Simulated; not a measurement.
# Pb2Pt4O8, PBE: a self-consistent calculation at fixed positions

Program: an electronic-structure code (development build), plane waves with its own PAW datasets. The cell is strained, with displaced atoms. It was generated, and needn't be a real material.

## Input

Lengths are in Å, energies in eV and positions fractional. Keys for the starting density, mixing and convergence are left out.

```yaml
crystal:
  lattice:
    - [5.953798, 0.23257, -0.050654]
    - [-2.531912, 6.014205, -0.034557]
    - [-1.844083, -1.754898, 5.066586]
  atoms:
    - { symbol: Pb, position: [0.738437, 0.834888, 0.146597] }
    - { symbol: Pb, position: [0.244143, 0.124645, 0.863565] }
    - { symbol: Pt, position: [0.961109, 0.508186, 0.491789] }
    - { symbol: Pt, position: [0.48243, 0.013054, 0.472528] }
    - { symbol: Pt, position: [0.968786, 0.466014, 0.998795] }
    - { symbol: Pt, position: [0.513553, 0.508863, 0.51329] }
    - { symbol: O, position: [0.568956, 0.258781, 0.347486] }
    - { symbol: O, position: [0.388365, 0.693174, 0.636124] }
    - { symbol: O, position: [0.307233, 0.507061, 0.075784] }
    - { symbol: O, position: [0.603979, 0.473097, 0.851087] }
    - { symbol: O, position: [0.174922, 0.835146, 0.18951] }
    - { symbol: O, position: [0.848203, 0.136409, 0.853138] }
    - { symbol: O, position: [0.118112, 0.26933, 0.484111] }
    - { symbol: O, position: [0.872509, 0.719866, 0.523398] }
kpoints:
  mp_grid: { grid: [4, 3, 4], shift: [0.5, 0.5, 0.5] }
magnetization:
  spin_polarized: false
scf:
  occupations: { method: fermi_dirac }
  lower_state_search: "off"
hamiltonian:
  pseudopotentials: { kind: paw }
  xc: pbe
basis:
  ecutwfc: 420
```

## Result

- Free energy: -78427.4229 eV per cell, -5601.9588 eV per atom (its zero depends on the PAW datasets)
- Energy extrapolated to zero smearing: -78427.3112 eV per cell
- Valence electrons: 148
- k-points at the start of the run: 24
- Spin: not polarised

Electrons near each atom are the smooth valence density's integral over a sphere (radii in Å: Pb 1.40, Pt 1.40, O 0.95). The spheres may overlap, only waves up to 11 Å⁻¹ are summed, and the values aren't ionic charges.

| Atom | Electrons |
|---|---|
| Pb 1 | 11.89 |
| Pb 2 | 11.89 |
| Pt 3 | 17.92 |
| Pt 4 | 17.60 |
| Pt 5 | 17.53 |
| Pt 6 | 17.87 |
| O 7 | 5.85 |
| O 8 | 5.74 |
| O 9 | 5.71 |
| O 10 | 5.74 |
| O 11 | 5.77 |
| O 12 | 5.62 |
| O 13 | 5.55 |
| O 14 | 6.00 |

Long-wave Fourier components of the smooth valence density, as the integral over the cell of the density times exp(-iG·r), in electrons:

| h k l | d, Å | Re | Im |
|---|---|---|---|
| 0 1 0 | 5.779 | -25.0 | -1.69 |
| 1 -1 0 | 5.048 | -8.28 | -6.43 |
| 0 0 1 | 5.035 | -19.5 | -1.29 |
| 1 0 0 | 5.021 | -2.72 | 2.76 |
| 1 0 -1 | 4.732 | 17.9 | -1.87 |
| 0 1 -1 | 4.608 | -4.68 | 0.53 |
| 1 -1 -1 | 3.877 | 6.75 | 2.03 |
| 1 1 -1 | 3.478 | -10.4 | -8.11 |
| 1 -1 1 | 3.318 | 4.50 | 14.3 |
| 0 1 1 | 3.303 | 13.8 | -7.07 |
| 1 -2 0 | 3.183 | 2.97 | -4.63 |
| 1 1 0 | 3.162 | -20.3 | -7.33 |
| 1 0 1 | 2.967 | 21.6 | -1.41 |
| 0 2 -1 | 2.953 | -24.7 | 3.77 |

This state isn't known to be the ground state.
